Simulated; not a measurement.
# Cs2Cr2Cl6, LDA: a self-consistent calculation at fixed positions

Program: an electronic-structure code (development build), plane waves with its own PAW datasets. The cell is a slab in vacuum. It was generated, and needn't be a real material.

## Input

Lengths are in Å, energies in eV and positions fractional. Keys for the starting density, mixing and convergence are left out.

```yaml
crystal:
  lattice:
    - [7.399169, 0.0, 0.0]
    - [3.677504, -6.394063, 0.0]
    - [0.0, 0.0, 22.03649592]
  atoms:
    - { symbol: Cs, position: [0.321569, 0.310414, 0.38572376] }
    - { symbol: Cs, position: [0.659417, 0.665847, 0.54382009] }
    - { symbol: Cr, position: [0.008026, 0.009753, 0.47847872] }
    - { symbol: Cr, position: [0.958783, 0.035468, 0.61427624] }
    - { symbol: Cl, position: [0.691666, 0.153714, 0.53778062] }
    - { symbol: Cl, position: [0.863202, 0.249846, 0.41623103] }
    - { symbol: Cl, position: [0.181419, 0.099821, 0.52047263] }
    - { symbol: Cl, position: [0.286698, 0.896382, 0.40011584] }
    - { symbol: Cl, position: [0.119489, 0.689522, 0.53867989] }
    - { symbol: Cl, position: [0.835818, 0.878264, 0.41397987] }
kpoints:
  mp_grid: { grid: [3, 3, 1], shift: [0.5, 0.0, 0.0] }
magnetization:
  spin_polarized: false
scf:
  occupations: { method: methfessel_paxton, width: 0.234 }
  lower_state_search: "off"
hamiltonian:
  pseudopotentials: { kind: paw }
  xc: lda
efield:
  axis: 3
  dipole_correction: true
  amplitude: -0.256
basis:
  ecutwfc: 420
```

## Result

- Free energy: -23923.5865 eV per cell, -2392.3587 eV per atom (its zero depends on the PAW datasets)
- Energy extrapolated to zero smearing: -23923.5233 eV per cell
- Valence electrons: 88
- k-points at the start of the run: 5
- Spin: not polarised

Electrons near each atom are the smooth valence density's integral over a sphere (radii in Å: Cs 1.40, Cr 1.40, Cl 1.28). The spheres may overlap, only waves up to 11 Å⁻¹ are summed, and the values aren't ionic charges.

| Atom | Electrons |
|---|---|
| Cs 1 | 6.66 |
| Cs 2 | 6.66 |
| Cr 3 | 14.15 |
| Cr 4 | 12.81 |
| Cl 5 | 6.19 |
| Cl 6 | 6.30 |
| Cl 7 | 6.42 |
| Cl 8 | 6.15 |
| Cl 9 | 6.14 |
| Cl 10 | 6.17 |

Long-wave Fourier components of the smooth valence density, as its integral over the cell times exp(-iG·r), in electrons:

| h k l | d, Å | Re | Im |
|---|---|---|---|
| 0 0 1 | 22.037 | -77.1 | -3.05 |
| 0 0 2 | 11.018 | 49.8 | 4.34 |
| 0 0 3 | 7.346 | -18.6 | -3.11 |
| 1 0 0 | 6.414 | 28.6 | 2.21 |
| 1 1 0 | 6.395 | 27.5 | -0.74 |
| 0 1 0 | 6.394 | 34.2 | -4.86 |
| 1 0 1 | 6.158 | -31.1 | 2.85 |
| 1 0 -1 | 6.158 | -19.6 | -7.63 |
| 1 1 1 | 6.141 | -24.1 | 8.01 |
| 1 1 -1 | 6.141 | -24.5 | -5.33 |
| 0 1 1 | 6.141 | -32.0 | 6.04 |
| 0 1 -1 | 6.141 | -27.7 | 0.65 |
| 1 0 2 | 5.543 | 25.0 | -3.82 |
| 1 0 -2 | 5.543 | 9.10 | 8.81 |

This state isn't known to be the ground state.
